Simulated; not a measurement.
# ZnEuO2, PBE: a self-consistent calculation at fixed positions

Program: an electronic-structure code (development build), plane waves with its own PAW datasets. The cell is a known structure type with other elements put in, then strained and with its atoms displaced. It was generated, and needn't be a real material.

## Input

Lengths are in Å, energies in eV and positions fractional. Keys for the starting density, mixing and convergence are left out.

```yaml
crystal:
  lattice:
    - [1.777218, 3.15605, -0.092459]
    - [-1.820363, 3.18096, -0.08284]
    - [-0.000697, -2.270981, 6.030902]
  atoms:
    - { symbol: Zn, position: [0.004375, 0.008793, 0.991944] }
    - { symbol: Eu, position: [0.49308, 0.480708, 0.497323] }
    - { symbol: O, position: [0.104087, 0.132571, 0.326036] }
    - { symbol: O, position: [0.899603, 0.87522, 0.669275] }
kpoints:
  mp_grid: { grid: [6, 6, 3], shift: [0.0, 0.0, 0.5] }
magnetization:
  spin_polarized: false
scf:
  occupations: { method: fermi_dirac }
  lower_state_search: "off"
hamiltonian:
  pseudopotentials: { kind: paw }
  xc: pbe
basis:
  ecutwfc: 420
```

## Result

- Free energy: -13217.2317 eV per cell, -3304.3079 eV per atom (its zero depends on the PAW datasets)
- Energy extrapolated to zero smearing: -13216.8639 eV per cell
- Valence electrons: 41
- k-points at the start of the run: 56
- Spin: not polarised

Electrons near each atom are the smooth valence density's integral over a sphere (radii in Å: Zn 1.40, Eu 1.40, O 0.95). The spheres may overlap, only waves up to 11 Å⁻¹ are summed, and the values aren't ionic charges.

| Atom | Electrons |
|---|---|
| Zn 1 | 11.30 |
| Eu 2 | 14.91 |
| O 3 | 5.67 |
| O 4 | 5.67 |

Long-wave Fourier components of the smooth valence density, as its integral over the cell times exp(-iG·r), in electrons:

| h k l | d, Å | Re | Im |
|---|---|---|---|
| 0 0 1 | 5.966 | -8.91 | 0.22 |
| 1 1 -1 | 3.146 | 6.21 | -3.01 |
| 0 1 0 | 3.087 | 5.04 | -1.82 |
| 1 0 0 | 3.047 | 6.00 | -0.74 |
| 0 1 -1 | 2.989 | 20.7 | 0.00 |
| 0 0 2 | 2.983 | 13.0 | 1.02 |
| 1 0 -1 | 2.966 | 19.2 | -0.43 |
| 1 1 0 | 2.934 | 18.6 | 0.81 |
| 1 1 -2 | 2.652 | 8.79 | 0.17 |
| 0 1 1 | 2.548 | 8.06 | 1.17 |
| 1 0 1 | 2.516 | 8.50 | 0.64 |
| 0 1 -2 | 2.389 | -7.77 | -1.41 |
| 1 0 -2 | 2.385 | -7.42 | -0.72 |
| 1 1 1 | 2.310 | -6.79 | -1.39 |

This state isn't known to be the ground state.
